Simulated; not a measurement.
# BiRb2NaF6, PBE: a self-consistent calculation at fixed positions

Program: an electronic-structure code (development build), plane waves with its own PAW datasets. The cell is strained, with displaced atoms. It was generated, and needn't be a real material.

## Input

Lengths are in Å, energies in eV and positions fractional. Keys for the starting density, mixing and convergence are left out.

```yaml
crystal:
  lattice:
    - [-0.040243, 4.455229, 4.586627]
    - [4.370976, 0.010651, 4.535733]
    - [4.540254, 4.573612, -0.158626]
  atoms:
    - { symbol: Bi, position: [0.996888, 0.004621, 0.995788] }
    - { symbol: Rb, position: [0.238937, 0.262135, 0.241742] }
    - { symbol: Rb, position: [0.761214, 0.746144, 0.740725] }
    - { symbol: Na, position: [0.49651, 0.496873, 0.501837] }
    - { symbol: F, position: [0.767758, 0.2453, 0.249685] }
    - { symbol: F, position: [0.231555, 0.772248, 0.251849] }
    - { symbol: F, position: [0.250178, 0.764286, 0.763202] }
    - { symbol: F, position: [0.766438, 0.237173, 0.754148] }
    - { symbol: F, position: [0.229035, 0.236069, 0.759876] }
    - { symbol: F, position: [0.772011, 0.755628, 0.237597] }
kpoints:
  mp_grid: { grid: [4, 4, 4], shift: [0.0, 0.5, 0.5] }
magnetization:
  spin_polarized: false
scf:
  occupations: { method: fermi_dirac, width: 0.0483 }
  lower_state_search: "off"
hamiltonian:
  pseudopotentials: { kind: paw }
  xc: pbe
basis:
  ecutwfc: 420
```

## Result

- Free energy: -25277.0868 eV per cell, -2527.7087 eV per atom (its zero depends on the PAW datasets)
- Energy extrapolated to zero smearing: -25277.0868 eV per cell
- Valence electrons: 84
- k-points at the start of the run: 32
- Spin: not polarised

Electrons near each atom are the smooth valence density's integral over a sphere (radii in Å: Bi 1.40, Rb 1.40, Na 1.40, F 0.96). The spheres may overlap, only waves up to 11 Å⁻¹ are summed, and the values aren't ionic charges.

| Atom | Electrons |
|---|---|
| Bi 1 | 12.89 |
| Rb 2 | 7.44 |
| Rb 3 | 7.44 |
| Na 4 | 8.33 |
| F 5 | 6.70 |
| F 6 | 6.70 |
| F 7 | 6.72 |
| F 8 | 6.72 |
| F 9 | 6.71 |
| F 10 | 6.70 |

Long-wave Fourier components of the smooth valence density, as its integral over the cell times exp(-iG·r), in electrons:

| h k l | d, Å | Re | Im |
|---|---|---|---|
| 0 0 1 | 5.414 | 5.30 | 0.30 |
| 1 0 0 | 5.228 | 8.54 | 0.04 |
| 1 1 1 | 5.171 | 5.75 | -0.11 |
| 0 1 0 | 5.151 | 5.97 | -0.50 |
| 1 1 0 | 4.636 | 19.3 | -1.17 |
| 1 0 1 | 4.507 | 19.0 | -1.13 |
| 0 1 1 | 4.471 | 19.0 | 0.39 |
| 1 0 -1 | 3.294 | 13.4 | 0.28 |
| 0 1 -1 | 3.268 | 13.2 | -0.96 |
| 1 1 2 | 3.219 | 13.0 | 4.31 |
| 2 1 1 | 3.196 | 13.0 | -1.07 |
| 1 2 1 | 3.147 | 12.8 | 0.58 |
| 1 -1 0 | 3.131 | 12.7 | 0.21 |
| 1 1 -1 | 2.841 | -1.24 | -0.66 |

This state isn't known to be the ground state.
